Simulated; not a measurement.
# K2Cl6CoNa, a composed functional: a self-consistent calculation at fixed positions

Program: an electronic-structure code (development build), plane waves with its own PAW datasets. The cell is a known structure type with other elements put in, at an estimated volume. It was generated, and needn't be a real material.

## Input

Lengths are in Å, energies in eV and positions fractional. Keys for the starting density, mixing and convergence are left out.

```yaml
crystal:
  lattice:
    - [0.0, 4.89688017, 4.89688017]
    - [4.89688017, 0.0, 4.89688017]
    - [4.89688017, 4.89688017, 0.0]
  atoms:
    - { symbol: K, position: [0.25, 0.25, 0.25] }
    - { symbol: K, position: [0.75, 0.75, 0.75] }
    - { symbol: Cl, position: [0.762, 0.238, 0.238] }
    - { symbol: Cl, position: [0.238, 0.762, 0.238] }
    - { symbol: Cl, position: [0.238, 0.762, 0.762] }
    - { symbol: Cl, position: [0.762, 0.238, 0.762] }
    - { symbol: Cl, position: [0.238, 0.238, 0.762] }
    - { symbol: Cl, position: [0.762, 0.762, 0.238] }
    - { symbol: Co, position: [0.0, 0.0, 0.0] }
    - { symbol: Na, position: [0.5, 0.5, 0.5] }
kpoints:
  mp_grid: { grid: [3, 3, 3], shift: [0.0, 0.0, 0.0] }
magnetization:
  spin_polarized: false
scf:
  occupations: { method: fermi_dirac, width: 0.0241 }
  lower_state_search: "off"
hamiltonian:
  pseudopotentials: { kind: paw }
  xc: { exchange: { rpw86: 0.23, pbe: 0.77 }, correlation: lyp }
basis:
  ecutwfc: 420
```

## Result

- Free energy: -16228.6693 eV per cell, -1622.8669 eV per atom (its zero depends on the PAW datasets)
- Energy extrapolated to zero smearing: -16228.6693 eV per cell
- Valence electrons: 86
- k-points at the start of the run: 4
- Spin: not polarised

Electrons near each atom are the smooth valence density's integral over a sphere (radii in Å: K 1.40, Cl 1.28, Co 1.39, Na 1.40). The spheres may overlap, only waves up to 11 Å⁻¹ are summed, and the values aren't ionic charges.

| Atom | Electrons |
|---|---|
| K 1 | 7.79 |
| K 2 | 7.79 |
| Cl 3 | 6.23 |
| Cl 4 | 6.23 |
| Cl 5 | 6.23 |
| Cl 6 | 6.23 |
| Cl 7 | 6.23 |
| Cl 8 | 6.23 |
| Co 9 | 16.58 |
| Na 10 | 8.49 |

Long-wave Fourier components of the smooth valence density, as its integral over the cell times exp(-iG·r), in electrons:

| h k l | d, Å | Re | Im |
|---|---|---|---|
| 0 0 1 | 5.654 | 9.93 | 0.00 |
| 0 1 0 | 5.654 | 9.93 | 0.00 |
| 1 0 0 | 5.654 | 9.93 | 0.00 |
| 1 1 1 | 5.654 | 9.93 | 0.00 |
| 0 1 1 | 4.897 | 19.7 | 0.00 |
| 1 0 1 | 4.897 | 19.7 | 0.00 |
| 1 1 0 | 4.897 | 19.7 | 0.00 |
| 0 1 -1 | 3.463 | 23.2 | 0.00 |
| 1 0 -1 | 3.463 | 23.2 | 0.00 |
| 1 1 2 | 3.463 | 23.2 | 0.00 |
| 1 2 1 | 3.463 | 23.2 | 0.00 |
| 1 -1 0 | 3.463 | 23.2 | 0.00 |
| 2 1 1 | 3.463 | 23.2 | 0.00 |
| 0 1 2 | 2.953 | 5.27 | 0.00 |

This state isn't known to be the ground state.
